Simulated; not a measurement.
# CoBa3O, r2SCAN with spin-orbit coupling: a self-consistent calculation at fixed positions

Program: an electronic-structure code (development build), plane waves with its own PAW datasets. The cell is a known structure type with other elements put in, then strained and with its atoms displaced. It was generated, and needn't be a real material.

## Input

Lengths are in Å, energies in eV and positions fractional. Keys for the starting density, mixing and convergence are left out.

```yaml
crystal:
  lattice:
    - [5.165664, -0.116991, 0.004526]
    - [-0.116991, 5.178471, 0.044731]
    - [0.004526, 0.044731, 5.061748]
  atoms:
    - { symbol: Co, position: [0.452801, 0.508305, 0.501339] }
    - { symbol: Ba, position: [0.463156, 0.036615, 0.968447] }
    - { symbol: Ba, position: [0.997106, 0.513506, 0.033242] }
    - { symbol: Ba, position: [7.6e-05, 0.958058, 0.500681] }
    - { symbol: O, position: [0.964281, 0.013074, 0.956028] }
kpoints:
  mp_grid: { grid: [4, 4, 4], shift: [0.0, 0.0, 0.0] }
magnetization:
  noncollinear: true
  spin_orbit: true
scf:
  occupations: { method: gaussian, width: 0.1758 }
hamiltonian:
  pseudopotentials: { kind: paw_fr }
  xc: r2scan
basis:
  ecutwfc: 500
```

## Result

- Free energy: -23551.8348 eV per cell, -4710.3670 eV per atom (its zero depends on the PAW datasets)
- Energy extrapolated to zero smearing: -23551.8106 eV per cell
- Valence electrons: 53
- k-points at the start of the run: 36
- Spin: spinor wavefunctions, with every site's spin moment under 0.01 μB

Electrons near each atom are the smooth valence density's integral over a sphere (radii in Å: Co 1.39, Ba 1.40, O 0.95). The spheres may overlap, only waves up to 11 Å⁻¹ are summed, and the values aren't ionic charges.

| Atom | Electrons |
|---|---|
| Co 1 | 16.19 |
| Ba 2 | 7.47 |
| Ba 3 | 7.46 |
| Ba 4 | 7.52 |
| O 5 | 5.74 |

Long-wave Fourier components of the smooth valence density, as its integral over the cell times exp(-iG·r), in electrons:

| h k l | d, Å | Re | Im |
|---|---|---|---|
| 0 1 0 | 5.174 | -3.56 | 1.14 |
| 1 0 0 | 5.162 | -2.47 | -4.69 |
| 0 0 1 | 5.061 | -3.76 | 1.62 |
| 1 -1 0 | 3.740 | 13.6 | 2.50 |
| 0 1 1 | 3.650 | 14.5 | 0.16 |
| 1 0 1 | 3.618 | 13.4 | 3.66 |
| 1 0 -1 | 3.610 | 13.5 | 4.74 |
| 0 1 -1 | 3.587 | 13.7 | -5.99 |
| 1 1 0 | 3.574 | 13.7 | 5.51 |
| 1 -1 -1 | 3.024 | -17.1 | -5.37 |
| 1 -1 1 | 2.992 | -17.3 | -2.51 |
| 1 1 1 | 2.939 | -17.4 | -1.69 |
| 1 1 -1 | 2.901 | -16.9 | -4.39 |
| 0 2 0 | 2.587 | 22.5 | -2.17 |

A later search on this cell and these settings reached a lower state, so the state above isn't the ground state.
